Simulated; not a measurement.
# Cl2O5Sr3Ru2, PBEsol: a self-consistent calculation at fixed positions

Program: an electronic-structure code (development build), plane waves with its own PAW datasets. The cell is a known structure type with other elements put in, at an estimated volume. It was generated, and needn't be a real material.

## Input

Lengths are in Å, energies in eV and positions fractional. Keys for the starting density, mixing and convergence are left out.

```yaml
crystal:
  lattice:
    - [0.0, 3.95486332, 0.0]
    - [3.95486332, 0.0, 0.0]
    - [1.97743166, 1.97743166, -12.1296139]
  atoms:
    - { symbol: Cl, position: [0.29469, 0.29469, 0.41062] }
    - { symbol: Cl, position: [0.70531, 0.70531, 0.58938] }
    - { symbol: O, position: [0.5, 0.5, 0.0] }
    - { symbol: Sr, position: [0.0, 0.0, 0.0] }
    - { symbol: Sr, position: [0.15723, 0.15723, 0.68554] }
    - { symbol: Sr, position: [0.84277, 0.84277, 0.31446] }
    - { symbol: Ru, position: [0.4219, 0.4219, 0.1562] }
    - { symbol: Ru, position: [0.5781, 0.5781, 0.8438] }
    - { symbol: O, position: [0.0899, 0.5899, 0.8202] }
    - { symbol: O, position: [0.5899, 0.0899, 0.8202] }
    - { symbol: O, position: [0.9101, 0.4101, 0.1798] }
    - { symbol: O, position: [0.4101, 0.9101, 0.1798] }
kpoints:
  mp_grid: { grid: [5, 5, 2], shift: [0.5, 0.5, 0.0] }
magnetization:
  spin_polarized: false
scf:
  occupations: { method: fermi_dirac }
  lower_state_search: "off"
hamiltonian:
  pseudopotentials: { kind: paw }
  xc: pbesol
basis:
  ecutwfc: 420
```

## Result

- Free energy: -27045.3355 eV per cell, -2253.7780 eV per atom (its zero depends on the PAW datasets)
- Energy extrapolated to zero smearing: -27045.2468 eV per cell
- Valence electrons: 106
- k-points at the start of the run: 18
- Spin: not polarised

Electrons near each atom are the smooth valence density's integral over a sphere (radii in Å: Cl 1.28, O 0.95, Sr 1.40, Ru 1.40). The spheres may overlap, only waves up to 11 Å⁻¹ are summed, and the values aren't ionic charges.

| Atom | Electrons |
|---|---|
| Cl 1 | 6.23 |
| Cl 2 | 6.23 |
| O 3 | 5.76 |
| Sr 4 | 8.00 |
| Sr 5 | 8.09 |
| Sr 6 | 8.09 |
| Ru 7 | 15.77 |
| Ru 8 | 15.77 |
| O 9 | 5.69 |
| O 10 | 5.69 |
| O 11 | 5.69 |
| O 12 | 5.69 |

Long-wave Fourier components of the smooth valence density, as its integral over the cell times exp(-iG·r), in electrons:

| h k l | d, Å | Re | Im |
|---|---|---|---|
| 0 0 1 | 12.130 | 23.8 | 0.00 |
| 0 0 2 | 6.065 | -17.3 | 0.00 |
| 0 0 3 | 4.043 | -19.2 | 0.00 |
| 0 1 0 | 3.903 | -15.4 | 0.00 |
| 0 1 1 | 3.903 | -15.4 | 0.00 |
| 1 0 0 | 3.903 | -15.4 | 0.00 |
| 1 0 1 | 3.903 | -15.4 | 0.00 |
| 0 1 2 | 3.553 | -6.02 | 0.00 |
| 0 1 -1 | 3.553 | -6.02 | 0.00 |
| 1 0 2 | 3.553 | -6.02 | 0.00 |
| 1 0 -1 | 3.553 | -6.02 | 0.00 |
| 0 1 3 | 3.066 | 10.1 | 0.00 |
| 0 1 -2 | 3.066 | 10.1 | 0.00 |
| 1 0 3 | 3.066 | 10.1 | 0.00 |

This state isn't known to be the ground state.
